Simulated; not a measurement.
# Sn2ZnNa6, r2SCAN: a self-consistent calculation at fixed positions

Program: an electronic-structure code (development build), plane waves with its own PAW datasets. The cell is disordered. It was generated, and needn't be a real material.

## Input

Lengths are in Å, energies in eV and positions fractional. Keys for the starting density, mixing and convergence are left out.

```yaml
crystal:
  lattice:
    - [5.887404, -1.006504, 1.068583]
    - [1.111875, 5.619214, 0.198545]
    - [-0.462767, -0.368022, 7.849189]
  atoms:
    - { symbol: Sn, position: [0.731796, 0.09304, 0.955829] }
    - { symbol: Sn, position: [0.510018, 0.148715, 0.652777] }
    - { symbol: Zn, position: [0.992883, 0.437623, 0.536607] }
    - { symbol: Na, position: [0.659911, 0.593238, 0.827152] }
    - { symbol: Na, position: [0.421547, 0.678269, 0.480641] }
    - { symbol: Na, position: [0.893644, 0.991134, 0.371034] }
    - { symbol: Na, position: [0.398188, 0.174298, 0.281376] }
    - { symbol: Na, position: [0.838027, 0.49289, 0.19268] }
    - { symbol: Na, position: [0.149175, 0.775063, 0.884956] }
kpoints:
  mp_grid: { grid: [3, 3, 3], shift: [0.0, 0.0, 0.5] }
magnetization:
  spin_polarized: false
scf:
  occupations: { method: fermi_dirac }
  lower_state_search: "off"
hamiltonian:
  pseudopotentials: { kind: paw }
  xc: r2scan
basis:
  ecutwfc: 500
```

## Result

- Free energy: -24333.9896 eV per cell, -2703.7766 eV per atom (its zero depends on the PAW datasets)
- Energy extrapolated to zero smearing: -24333.9398 eV per cell
- Valence electrons: 94
- k-points at the start of the run: 14
- Spin: not polarised

Electrons near each atom are the smooth valence density's integral over a sphere (radii in Å: Sn 1.40, Zn 1.40, Na 1.40). The spheres may overlap, only waves up to 11 Å⁻¹ are summed, and the values aren't ionic charges.

| Atom | Electrons |
|---|---|
| Sn 1 | 12.22 |
| Sn 2 | 12.19 |
| Zn 3 | 10.96 |
| Na 4 | 8.31 |
| Na 5 | 8.29 |
| Na 6 | 8.28 |
| Na 7 | 8.28 |
| Na 8 | 8.28 |
| Na 9 | 8.22 |

Long-wave Fourier components of the smooth valence density, as its integral over the cell times exp(-iG·r), in electrons:

| h k l | d, Å | Re | Im |
|---|---|---|---|
| 0 0 1 | 7.806 | -8.64 | 6.40 |
| 1 0 0 | 6.015 | -5.14 | 16.8 |
| 0 1 0 | 5.727 | 1.85 | -7.77 |
| 1 0 1 | 5.088 | 1.18 | 2.84 |
| 0 1 -1 | 4.678 | 11.7 | 5.27 |
| 0 1 1 | 4.559 | 1.93 | 4.06 |
| 1 0 -1 | 4.496 | 2.34 | 20.1 |
| 1 1 0 | 4.222 | -2.18 | 7.18 |
| 1 -1 0 | 4.077 | -17.9 | -6.68 |
| 0 0 2 | 3.903 | 5.13 | 11.8 |
| 1 1 1 | 3.826 | 7.14 | 8.72 |
| 1 -1 1 | 3.781 | 0.86 | -15.4 |
| 1 1 -1 | 3.610 | 14.1 | 0.44 |
| 1 0 2 | 3.482 | 7.76 | 4.54 |

This state isn't known to be the ground state.
